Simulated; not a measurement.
# Pt4Sb8, r2SCAN: a self-consistent calculation at fixed positions

Program: an electronic-structure code (development build), plane waves with its own PAW datasets. The cell matches entry 9012348 of the Crystallography Open Database, at 0.968 times its volume per atom.

## Input

Lengths are in Å, energies in eV and positions fractional. Keys for the starting density, mixing and convergence are left out.

```yaml
crystal:
  lattice:
    - [6.37325642, 0.0, 0.0]
    - [0.0, 6.37325642, 0.0]
    - [0.0, 0.0, 6.37325642]
  atoms:
    - { symbol: Pt, position: [0.0, 0.0, 0.0] }
    - { symbol: Pt, position: [0.5, 0.0, 0.5] }
    - { symbol: Pt, position: [0.5, 0.5, 0.0] }
    - { symbol: Pt, position: [0.0, 0.5, 0.5] }
    - { symbol: Sb, position: [0.3753, 0.3753, 0.3753] }
    - { symbol: Sb, position: [0.1247, 0.6247, 0.8753] }
    - { symbol: Sb, position: [0.8753, 0.1247, 0.6247] }
    - { symbol: Sb, position: [0.6247, 0.8753, 0.1247] }
    - { symbol: Sb, position: [0.6247, 0.6247, 0.6247] }
    - { symbol: Sb, position: [0.8753, 0.3753, 0.1247] }
    - { symbol: Sb, position: [0.1247, 0.8753, 0.3753] }
    - { symbol: Sb, position: [0.3753, 0.1247, 0.8753] }
kpoints:
  mp_grid: { grid: [3, 3, 3], shift: [0.0, 0.0, 0.0] }
magnetization:
  spin_polarized: false
scf:
  occupations: { method: methfessel_paxton, width: 0.0583 }
  lower_state_search: "off"
hamiltonian:
  pseudopotentials: { kind: paw }
  xc: r2scan
basis:
  ecutwfc: 500
```

## Result

- Free energy: -102145.9263 eV per cell, -8512.1605 eV per atom (its zero depends on the PAW datasets)
- Energy extrapolated to zero smearing: -102145.9269 eV per cell
- Valence electrons: 192
- k-points at the start of the run: 4
- Spin: not polarised

Electrons near each atom are the smooth valence density's integral over a sphere (radii in Å: Pt 1.40, Sb 1.40). The spheres may overlap, only waves up to 11 Å⁻¹ are summed, and the values aren't ionic charges.

| Atom | Electrons |
|---|---|
| Pt 1 | 17.28 |
| Pt 2 | 17.28 |
| Pt 3 | 17.28 |
| Pt 4 | 17.28 |
| Sb 5 | 13.26 |
| Sb 6 | 13.26 |
| Sb 7 | 13.26 |
| Sb 8 | 13.26 |
| Sb 9 | 13.26 |
| Sb 10 | 13.26 |
| Sb 11 | 13.26 |
| Sb 12 | 13.26 |

Long-wave Fourier components of the smooth valence density, as its integral over the cell times exp(-iG·r), in electrons:

| h k l | d, Å | Re | Im |
|---|---|---|---|
| 1 1 1 | 3.680 | 21.8 | 0.00 |
| 1 1 -1 | 3.680 | 21.8 | 0.00 |
| 1 -1 1 | 3.680 | 21.8 | 0.00 |
| 1 -1 -1 | 3.680 | 21.8 | 0.00 |
| 0 0 2 | 3.187 | 46.4 | 0.00 |
| 0 2 0 | 3.187 | 46.4 | 0.00 |
| 2 0 0 | 3.187 | 46.4 | 0.00 |
| 0 2 1 | 2.850 | 47.9 | 0.00 |
| 0 2 -1 | 2.850 | -47.9 | 0.00 |
| 1 0 2 | 2.850 | 47.9 | 0.00 |
| 1 0 -2 | 2.850 | -47.9 | 0.00 |
| 2 1 0 | 2.850 | 47.9 | 0.00 |
| 2 -1 0 | 2.850 | -47.9 | 0.00 |
| 1 1 2 | 2.602 | -31.2 | 0.00 |

This state isn't known to be the ground state.
